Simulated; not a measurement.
# Li4Ga4S8, a composed functional: a self-consistent calculation at fixed positions

Program: an electronic-structure code (development build), plane waves with its own PAW datasets. The cell is disordered. It was generated, and needn't be a real material.

## Input

Lengths are in Å, energies in eV and positions fractional. Keys for the starting density, mixing and convergence are left out.

```yaml
crystal:
  lattice:
    - [8.433283, -0.742535, -0.563295]
    - [-0.49924, 7.68881, -0.805809]
    - [-0.11296, -0.226954, 5.566688]
  atoms:
    - { symbol: Li, position: [0.916951, 0.625447, 0.929426] }
    - { symbol: Li, position: [0.454792, 0.397846, 0.096765] }
    - { symbol: Li, position: [0.106777, 0.248047, 0.118712] }
    - { symbol: Li, position: [0.734528, 0.062272, 0.572125] }
    - { symbol: Ga, position: [0.070398, 0.58796, 0.419625] }
    - { symbol: Ga, position: [0.043018, 0.934739, 0.695101] }
    - { symbol: Ga, position: [0.416518, 0.755899, 0.347087] }
    - { symbol: Ga, position: [0.646627, 0.421063, 0.578166] }
    - { symbol: S, position: [0.474401, 0.027669, 0.047173] }
    - { symbol: S, position: [0.59167, 0.746715, 0.826066] }
    - { symbol: S, position: [0.740587, 0.709565, 0.337304] }
    - { symbol: S, position: [0.141286, 0.902623, 0.220035] }
    - { symbol: S, position: [0.771111, 0.297104, 0.054301] }
    - { symbol: S, position: [0.345211, 0.125172, 0.564866] }
    - { symbol: S, position: [0.840057, 0.970742, 0.086077] }
    - { symbol: S, position: [0.273346, 0.727275, 0.852547] }
kpoints:
  mp_grid: { grid: [2, 3, 4], shift: [0.0, 0.5, 0.0] }
magnetization:
  spin_polarized: false
scf:
  occupations: { method: fermi_dirac }
  lower_state_search: "off"
hamiltonian:
  pseudopotentials: { kind: paw }
  xc: { exchange: { slater: 0.68, pbe: 0.32 }, correlation: pbe }
basis:
  ecutwfc: 420
```

## Result

- Free energy: -22581.1714 eV per cell, -1411.3232 eV per atom (its zero depends on the PAW datasets)
- Energy extrapolated to zero smearing: -22581.0231 eV per cell
- Valence electrons: 112
- k-points at the start of the run: 14
- Spin: not polarised

Electrons near each atom are the smooth valence density's integral over a sphere (radii in Å: Li 1.40, Ga 1.40, S 1.32). The spheres may overlap, only waves up to 11 Å⁻¹ are summed, and the values aren't ionic charges.

| Atom | Electrons |
|---|---|
| Li 1 | 2.46 |
| Li 2 | 2.32 |
| Li 3 | 2.33 |
| Li 4 | 2.33 |
| Ga 5 | 11.62 |
| Ga 6 | 11.64 |
| Ga 7 | 11.62 |
| Ga 8 | 11.59 |
| S 9 | 4.89 |
| S 10 | 4.97 |
| S 11 | 5.00 |
| S 12 | 5.02 |
| S 13 | 4.97 |
| S 14 | 4.92 |
| S 15 | 4.96 |
| S 16 | 4.98 |

Long-wave Fourier components of the smooth valence density, as the integral over the cell of the density times exp(-iG·r), in electrons:

| h k l | d, Å | Re | Im |
|---|---|---|---|
| 1 0 0 | 8.349 | -0.60 | 0.14 |
| 0 1 0 | 7.571 | 3.86 | 24.0 |
| 1 -1 0 | 6.109 | -6.93 | -13.6 |
| 0 0 1 | 5.484 | -14.7 | -3.83 |
| 1 1 0 | 5.213 | 17.8 | -5.73 |
| 1 0 -1 | 4.824 | 4.39 | 0.38 |
| 0 1 -1 | 4.816 | 6.43 | -12.5 |
| 1 0 1 | 4.377 | -4.65 | 6.72 |
| 1 -1 1 | 4.185 | 14.9 | 22.3 |
| 2 0 0 | 4.175 | 9.25 | -11.2 |
| 1 1 -1 | 4.157 | -1.94 | -10.1 |
| 0 1 1 | 4.143 | 18.1 | -1.27 |
| 1 -1 -1 | 3.984 | -10.2 | -2.14 |
| 2 -1 0 | 3.928 | 6.28 | 1.22 |

This state isn't known to be the ground state.
